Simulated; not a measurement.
# V2Cl2O2, a composed functional: a self-consistent calculation at fixed positions

Program: an electronic-structure code (development build), plane waves with its own PAW datasets. The cell is a slab in vacuum. It was generated, and needn't be a real material.

## Input

Lengths are in Å, energies in eV and positions fractional. Keys for the starting density, mixing and convergence are left out.

```yaml
crystal:
  lattice:
    - [7.998576, 0.0, 0.0]
    - [0.085544, 3.164046, 0.0]
    - [0.0, 0.0, 18.97495358]
  atoms:
    - { symbol: V, position: [0.123736, 0.480572, 0.54795397] }
    - { symbol: V, position: [0.88148, 0.984972, 0.45448168] }
    - { symbol: Cl, position: [0.34534, 0.945249, 0.5492616] }
    - { symbol: Cl, position: [0.688084, 0.487297, 0.44795894] }
    - { symbol: O, position: [0.969412, 0.969184, 0.55204107] }
    - { symbol: O, position: [0.052941, 0.504054, 0.45965374] }
kpoints:
  mp_grid: { grid: [3, 6, 1], shift: [0.5, 0.5, 0.0] }
magnetization:
  spin_polarized: false
scf:
  occupations: { method: fermi_dirac }
  lower_state_search: "off"
hamiltonian:
  pseudopotentials: { kind: paw }
  xc: { exchange: r2scan, correlation: pbe }
efield:
  axis: 3
  dipole_correction: true
  amplitude: -0.297
basis:
  ecutwfc: 500
```

## Result

- Free energy: -9141.2434 eV per cell, -1523.5406 eV per atom (its zero depends on the PAW datasets)
- Energy extrapolated to zero smearing: -9141.0824 eV per cell
- Valence electrons: 52
- k-points at the start of the run: 9
- Spin: not polarised

Electrons near each atom are the smooth valence density's integral over a sphere (radii in Å: V 1.40, Cl 1.28, O 0.95). The spheres may overlap, only waves up to 11 Å⁻¹ are summed, and the values aren't ionic charges.

| Atom | Electrons |
|---|---|
| V 1 | 12.82 |
| V 2 | 12.52 |
| Cl 3 | 6.32 |
| Cl 4 | 6.42 |
| O 5 | 5.71 |
| O 6 | 5.75 |

Long-wave Fourier components of the smooth valence density, as its integral over the cell times exp(-iG·r), in electrons:

| h k l | d, Å | Re | Im |
|---|---|---|---|
| 0 0 1 | 18.975 | -49.0 | 0.54 |
| 0 0 2 | 9.488 | 40.7 | -0.92 |
| 1 0 0 | 7.996 | 22.4 | -0.44 |
| 1 0 1 | 7.368 | -14.1 | 0.65 |
| 1 0 -1 | 7.368 | -28.5 | 0.27 |
| 0 0 3 | 6.325 | -28.9 | 1.01 |
| 1 0 2 | 6.114 | 5.16 | -0.77 |
| 1 0 -2 | 6.114 | 31.3 | -0.21 |
| 1 0 3 | 4.961 | 3.21 | 0.70 |
| 1 0 -3 | 4.961 | -30.5 | 0.32 |
| 0 0 4 | 4.744 | 15.6 | -0.77 |
| 1 0 4 | 4.080 | -10.0 | -0.39 |
| 1 0 -4 | 4.080 | 26.4 | -0.60 |
| 2 0 0 | 3.998 | 4.56 | -0.06 |

This state isn't known to be the ground state.
